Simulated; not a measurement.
# Rh2C2B6, PBE: a self-consistent calculation at fixed positions

Program: an electronic-structure code (development build), plane waves with its own PAW datasets. The cell is a known structure type with other elements put in, at an estimated volume. It was generated, and needn't be a real material.

## Input

Lengths are in Å, energies in eV and positions fractional. Keys for the starting density, mixing and convergence are left out.

```yaml
crystal:
  lattice:
    - [4.67744, 0.0, 0.0]
    - [-2.33872, 4.050783, 0.0]
    - [-2.33872, 1.350258, 4.981687]
  atoms:
    - { symbol: Rh, position: [0.0, 0.0, 0.0] }
    - { symbol: Rh, position: [0.5, 0.5, 0.5] }
    - { symbol: C, position: [0.25, 0.75, 0.75] }
    - { symbol: C, position: [0.75, 0.25, 0.25] }
    - { symbol: B, position: [0.9701, 0.4701, 0.75] }
    - { symbol: B, position: [0.5299, 0.75, 0.75] }
    - { symbol: B, position: [0.25, 0.0299, 0.75] }
    - { symbol: B, position: [0.0299, 0.5299, 0.25] }
    - { symbol: B, position: [0.4701, 0.25, 0.25] }
    - { symbol: B, position: [0.75, 0.9701, 0.25] }
kpoints:
  mp_grid: { grid: [5, 5, 4], shift: [0.0, 0.0, 0.0] }
magnetization:
  spin_polarized: false
scf:
  occupations: { method: cold, width: 0.2033 }
  lower_state_search: "off"
hamiltonian:
  pseudopotentials: { kind: paw }
  xc: pbe
basis:
  ecutwfc: 420
```

## Result

- Free energy: -14230.0412 eV per cell, -1423.0041 eV per atom (its zero depends on the PAW datasets)
- Energy extrapolated to zero smearing: -14230.0439 eV per cell
- Valence electrons: 60
- k-points at the start of the run: 33
- Spin: not polarised

Electrons near each atom are the smooth valence density's integral over a sphere (radii in Å: Rh 1.40, C 1.06, B 1.15). The spheres may overlap, only waves up to 11 Å⁻¹ are summed, and the values aren't ionic charges.

| Atom | Electrons |
|---|---|
| Rh 1 | 16.90 |
| Rh 2 | 16.90 |
| C 3 | 5.18 |
| C 4 | 5.18 |
| B 5 | 3.55 |
| B 6 | 3.55 |
| B 7 | 3.55 |
| B 8 | 3.55 |
| B 9 | 3.55 |
| B 10 | 3.55 |

Long-wave Fourier components of the smooth valence density, as its integral over the cell times exp(-iG·r), in electrons:

| h k l | d, Å | Re | Im |
|---|---|---|---|
| 0 1 1 | 3.561 | 16.5 | 0.00 |
| 1 0 -1 | 3.561 | 16.5 | 0.00 |
| 1 -1 0 | 3.561 | 16.5 | 0.00 |
| 0 1 -1 | 2.746 | 25.9 | 0.00 |
| 1 0 1 | 2.746 | 25.9 | 0.00 |
| 1 -1 -2 | 2.746 | 25.9 | 0.00 |
| 0 0 2 | 2.491 | 7.88 | 0.00 |
| 1 1 0 | 2.339 | 18.4 | 0.00 |
| 1 -2 -1 | 2.339 | 18.4 | 0.00 |
| 2 -1 -1 | 2.339 | 18.4 | 0.00 |
| 1 1 1 | 2.117 | 2.79 | 0.00 |
| 1 1 -1 | 2.117 | -2.79 | 0.00 |
| 1 -2 0 | 2.117 | 2.78 | 0.00 |
| 1 -2 -2 | 2.117 | -2.78 | 0.00 |

This state isn't known to be the ground state.
